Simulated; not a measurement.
# TiS2Li, a composed functional: a self-consistent calculation at fixed positions

Program: an electronic-structure code (development build), plane waves with its own PAW datasets. The cell is strained, with displaced atoms. It was generated, and needn't be a real material.

## Input

Lengths are in Å, energies in eV and positions fractional. Keys for the starting density, mixing and convergence are left out.

```yaml
crystal:
  lattice:
    - [3.42334, 0.015149, -0.010057]
    - [-1.69855, 3.013889, 0.030351]
    - [-0.016818, 0.048896, 5.73403]
  atoms:
    - { symbol: Ti, position: [0.932431, 0.969419, 0.979503], spin: 1.0 }
    - { symbol: S, position: [0.362168, 0.693462, 0.302554], spin: 0.0 }
    - { symbol: S, position: [0.698381, 0.338635, 0.73044], spin: 0.0 }
    - { symbol: Li, position: [0.00272, 0.988693, 0.490161], spin: 0.0 }
kpoints:
  mp_grid: { grid: [6, 6, 3], shift: [0, 0, 0] }
magnetization:
  spin_polarized: true
scf:
  occupations: { method: fermi_dirac }
hamiltonian:
  pseudopotentials: { kind: paw }
  xc:
    exchange: pbe
    correlation: pbe
    exx: { coeff: 0.11, omega: 0.206 }
basis:
  ecutwfc: 420
```

## Result

- Free energy: -4513.2876 eV per cell, -1128.3219 eV per atom (its zero depends on the PAW datasets)
- Energy extrapolated to zero smearing: -4513.2664 eV per cell
- Valence electrons: 27
- k-points at the start of the run: 56
- Spin: collinear
- Total spin moment of the cell: about 0.9 μB

Electrons near each atom are the smooth valence density's integral over a sphere (radii in Å: Ti 1.40, S 1.32, Li 1.40). The spheres may overlap, only waves up to 11 Å⁻¹ are summed, and the values aren't ionic charges. The spin moments are the program's own, from other spheres that don't overlap.

| Atom | Electrons | Spin moment, μB |
|---|---|---|
| Ti 1 | 10.88 | 0.65 |
| S 2 | 5.41 | -0.02 |
| S 3 | 5.54 | -0.01 |
| Li 4 | 3.60 | 0.01 |

Long-wave Fourier components of the smooth valence density, as its integral over the cell times exp(-iG·r), in electrons:

| h k l | d, Å | Re | Im |
|---|---|---|---|
| 0 0 1 | 5.733 | 5.36 | 1.32 |
| 0 1 0 | 3.021 | 6.70 | 1.78 |
| 1 0 0 | 2.990 | 5.91 | 3.48 |
| 1 -1 0 | 2.967 | 5.91 | 1.77 |
| 0 0 2 | 2.867 | 4.13 | 3.01 |
| 0 1 1 | 2.692 | 8.59 | 0.99 |
| 1 0 1 | 2.654 | 0.81 | 4.32 |
| 0 1 -1 | 2.654 | 1.49 | 0.39 |
| 1 -1 -1 | 2.650 | 1.91 | 0.92 |
| 1 0 -1 | 2.647 | 8.43 | 1.69 |
| 1 -1 1 | 2.621 | 7.91 | 1.60 |
| 0 1 2 | 2.097 | 6.13 | 2.53 |
| 1 -1 -2 | 2.076 | 8.13 | -0.23 |
| 1 0 2 | 2.072 | 6.76 | 2.74 |

This state isn't known to be the ground state.
